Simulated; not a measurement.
# Cs2CdVCl6, PBEsol with spin-orbit coupling: a self-consistent calculation at fixed positions

Program: an electronic-structure code (development build), plane waves with its own PAW datasets. The cell is a crystal's, with a point defect. It was generated, and needn't be a real material.

## Input

Lengths are in Å, energies in eV and positions fractional. Keys for the starting density, mixing and convergence are left out.

```yaml
crystal:
  lattice:
    - [-0.124117, 5.105463, 5.115505]
    - [4.973044, -0.180865, 5.172253]
    - [4.897962, 5.087129, -0.105783]
  atoms:
    - { symbol: Cs, position: [0.261735, 0.249987, 0.219922] }
    - { symbol: Cs, position: [0.718462, 0.77592, 0.740473] }
    - { symbol: Cd, position: [0.521678, 0.489668, 0.49964] }
    - { symbol: V, position: [0.96584, 0.015514, 0.03253] }
    - { symbol: Cl, position: [0.251436, 0.822433, 0.735072] }
    - { symbol: Cl, position: [0.798974, 0.233873, 0.733675] }
    - { symbol: Cl, position: [0.777083, 0.18717, 0.248717] }
    - { symbol: Cl, position: [0.231419, 0.766026, 0.25024] }
    - { symbol: Cl, position: [0.757113, 0.759879, 0.226706] }
    - { symbol: Cl, position: [0.254109, 0.252957, 0.733302] }
kpoints:
  mp_grid: { grid: [3, 3, 3], shift: [0.0, 0.0, 0.5] }
magnetization:
  noncollinear: true
  spin_orbit: true
scf:
  occupations: { method: cold, width: 0.0115 }
hamiltonian:
  pseudopotentials: { kind: paw_fr }
  xc: pbesol
total_charge: -1
basis:
  ecutwfc: 420
```

## Result

- Free energy: -28621.5094 eV per cell, -2862.1509 eV per atom (its zero depends on the PAW datasets)
- Energy extrapolated to zero smearing: -28621.5092 eV per cell
- Valence electrons: 94
- k-points at the start of the run: 14
- Spin: spinor wavefunctions, with every site's spin moment under 0.01 μB

Electrons near each atom are the smooth valence density's integral over a sphere (radii in Å: Cs 1.40, Cd 1.40, V 1.40, Cl 1.28). The spheres may overlap, only waves up to 11 Å⁻¹ are summed, and the values aren't ionic charges.

| Atom | Electrons |
|---|---|
| Cs 1 | 6.70 |
| Cs 2 | 6.71 |
| Cd 3 | 18.77 |
| V 4 | 12.67 |
| Cl 5 | 6.25 |
| Cl 6 | 6.25 |
| Cl 7 | 6.55 |
| Cl 8 | 6.23 |
| Cl 9 | 6.26 |
| Cl 10 | 6.23 |

Long-wave Fourier components of the smooth valence density, as its integral over the cell times exp(-iG·r), in electrons:

| h k l | d, Å | Re | Im |
|---|---|---|---|
| 0 1 0 | 6.035 | 0.97 | -2.41 |
| 1 0 0 | 5.953 | -4.77 | 4.26 |
| 0 0 1 | 5.917 | -6.77 | -2.16 |
| 1 1 1 | 5.759 | -2.27 | -0.01 |
| 1 1 0 | 5.195 | 26.5 | -1.22 |
| 1 0 1 | 5.182 | 27.5 | -3.30 |
| 0 1 1 | 4.995 | 27.6 | -1.26 |
| 0 1 -1 | 3.728 | 23.1 | 1.52 |
| 1 -1 0 | 3.669 | 24.5 | 2.38 |
| 1 0 -1 | 3.619 | 22.4 | 2.70 |
| 2 1 1 | 3.612 | 23.2 | -0.81 |
| 1 2 1 | 3.582 | 25.7 | -1.40 |
| 1 1 2 | 3.527 | 22.9 | -0.29 |
| 1 -1 1 | 3.174 | -3.80 | 3.53 |

A later search on this cell and these settings reached a lower state, so the state above isn't the ground state.
